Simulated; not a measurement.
# S4I2Ti2Ba2, r2SCAN: a self-consistent calculation at fixed positions

Program: an electronic-structure code (development build), plane waves with its own PAW datasets. The cell is a known structure type with other elements put in, then strained and with its atoms displaced. It was generated, and needn't be a real material.

## Input

Lengths are in Å, energies in eV and positions fractional. Keys for the starting density, mixing and convergence are left out.

```yaml
crystal:
  lattice:
    - [6.404709, -0.128699, 0.083228]
    - [3.351521, -7.112103, 0.047708]
    - [-0.080091, 0.00506, -6.181819]
  atoms:
    - { symbol: S, position: [0.244571, 0.004929, 0.990645] }
    - { symbol: S, position: [0.74465, 0.9969, 0.499586] }
    - { symbol: S, position: [0.751218, 0.995429, 0.010799] }
    - { symbol: S, position: [0.260818, 0.997934, 0.488641] }
    - { symbol: I, position: [0.745223, 0.51904, 0.746738] }
    - { symbol: I, position: [0.250567, 0.495785, 0.232329] }
    - { symbol: Ti, position: [0.081719, 0.855869, 0.750984] }
    - { symbol: Ti, position: [0.930331, 0.136743, 0.240364] }
    - { symbol: Ba, position: [0.389255, 0.21269, 0.753359] }
    - { symbol: Ba, position: [0.615101, 0.789708, 0.234859] }
kpoints:
  mp_grid: { grid: [3, 3, 3], shift: [0.0, 0.0, 0.0] }
magnetization:
  spin_polarized: false
scf:
  occupations: { method: gaussian, width: 0.0834 }
  lower_state_search: "off"
hamiltonian:
  pseudopotentials: { kind: paw }
  xc: r2scan
basis:
  ecutwfc: 500
```

## Result

- Free energy: -35628.0479 eV per cell, -3562.8048 eV per atom (its zero depends on the PAW datasets)
- Energy extrapolated to zero smearing: -35628.0245 eV per cell
- Valence electrons: 102
- k-points at the start of the run: 14
- Spin: not polarised

Electrons near each atom are the smooth valence density's integral over a sphere (radii in Å: S 1.32, I 1.40, Ti 1.40, Ba 1.40). The spheres may overlap, only waves up to 11 Å⁻¹ are summed, and the values aren't ionic charges.

| Atom | Electrons |
|---|---|
| S 1 | 5.62 |
| S 2 | 5.55 |
| S 3 | 5.62 |
| S 4 | 5.55 |
| I 5 | 15.10 |
| I 6 | 15.10 |
| Ti 7 | 10.69 |
| Ti 8 | 10.78 |
| Ba 9 | 7.58 |
| Ba 10 | 7.64 |

Long-wave Fourier components of the smooth valence density, as its integral over the cell times exp(-iG·r), in electrons:

| h k l | d, Å | Re | Im |
|---|---|---|---|
| 0 1 0 | 7.043 | 7.95 | 1.88 |
| 0 0 1 | 6.180 | 2.86 | -0.29 |
| 1 1 0 | 5.919 | 4.51 | 0.03 |
| 1 0 0 | 5.738 | 6.25 | -0.50 |
| 0 1 -1 | 4.647 | 3.56 | 0.59 |
| 0 1 1 | 4.643 | -4.91 | -0.93 |
| 1 1 -1 | 4.327 | -12.2 | 1.86 |
| 1 0 -1 | 4.254 | 10.9 | -0.53 |
| 1 1 1 | 4.224 | 12.9 | 0.67 |
| 1 0 1 | 4.158 | -9.55 | -1.93 |
| 1 2 0 | 3.862 | 11.2 | -0.34 |
| 1 -1 0 | 3.713 | 10.4 | -0.09 |
| 0 2 0 | 3.522 | 25.5 | -1.95 |
| 1 2 -1 | 3.300 | 44.2 | -3.96 |

This state isn't known to be the ground state.
